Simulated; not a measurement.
# B6Ni3Er2, PBE: a self-consistent calculation at fixed positions

Program: an electronic-structure code (development build), plane waves with its own PAW datasets. The cell is strained, with displaced atoms. It was generated, and needn't be a real material.

## Input

Lengths are in Å, energies in eV and positions fractional. Keys for the starting density, mixing and convergence are left out.

```yaml
crystal:
  lattice:
    - [4.113933, 4.305337, -0.15861]
    - [3.788409, -4.014922, -0.003571]
    - [0.072909, 0.062181, -3.50189]
  atoms:
    - { symbol: B, position: [0.314092, 0.306806, 0.487142] }
    - { symbol: B, position: [0.670566, 0.681696, 0.464623] }
    - { symbol: Ni, position: [0.991476, 0.017994, 0.497285] }
    - { symbol: B, position: [0.401792, 0.073127, 0.479438] }
    - { symbol: B, position: [0.595511, 0.937207, 0.486637] }
    - { symbol: B, position: [0.063767, 0.4009, 0.532289] }
    - { symbol: B, position: [0.947086, 0.619346, 0.490204] }
    - { symbol: Ni, position: [0.225622, 0.21491, 0.009314] }
    - { symbol: Ni, position: [0.788494, 0.782513, 0.995756] }
    - { symbol: Er, position: [0.284705, 0.725363, 0.026908] }
    - { symbol: Er, position: [0.735776, 0.263167, 0.962815] }
kpoints:
  mp_grid: { grid: [3, 3, 5], shift: [0.5, 0.5, 0.5] }
magnetization:
  spin_polarized: false
scf:
  occupations: { method: fermi_dirac }
  lower_state_search: "off"
hamiltonian:
  pseudopotentials: { kind: paw }
  xc: pbe
basis:
  ecutwfc: 420
```

## Result

- Free energy: -42627.4058 eV per cell, -3875.2187 eV per atom (its zero depends on the PAW datasets)
- Energy extrapolated to zero smearing: -42626.8315 eV per cell
- Valence electrons: 116
- k-points at the start of the run: 23
- Spin: not polarised

Electrons near each atom are the smooth valence density's integral over a sphere (radii in Å: B 1.15, Ni 1.38, Er 1.40). The spheres may overlap, only waves up to 11 Å⁻¹ are summed, and the values aren't ionic charges.

| Atom | Electrons |
|---|---|
| B 1 | 3.90 |
| B 2 | 3.57 |
| Ni 3 | 18.09 |
| B 4 | 3.90 |
| B 5 | 3.77 |
| B 6 | 3.64 |
| B 7 | 3.52 |
| Ni 8 | 18.51 |
| Ni 9 | 18.44 |
| Er 10 | 20.15 |
| Er 11 | 20.22 |

Long-wave Fourier components of the smooth valence density, as its integral over the cell times exp(-iG·r), in electrons:

| h k l | d, Å | Re | Im |
|---|---|---|---|
| 1 0 0 | 5.940 | 15.6 | 0.68 |
| 0 1 0 | 5.513 | 17.6 | -1.95 |
| 1 -1 0 | 4.149 | 12.7 | 4.19 |
| 1 1 0 | 3.940 | 10.8 | -0.60 |
| 0 0 1 | 3.498 | 35.3 | -0.39 |
| 1 0 1 | 3.088 | -18.5 | 0.02 |
| 2 0 0 | 2.970 | -37.3 | 6.93 |
| 0 1 1 | 2.960 | -5.48 | 1.18 |
| 0 1 -1 | 2.947 | -15.4 | 2.22 |
| 1 0 -1 | 2.946 | -4.96 | -1.24 |
| 0 2 0 | 2.756 | -37.2 | -5.55 |
| 1 -1 1 | 2.721 | -11.2 | -2.76 |
| 2 -1 0 | 2.673 | 26.3 | 0.46 |
| 1 1 1 | 2.668 | -4.33 | 2.05 |

This state isn't known to be the ground state.
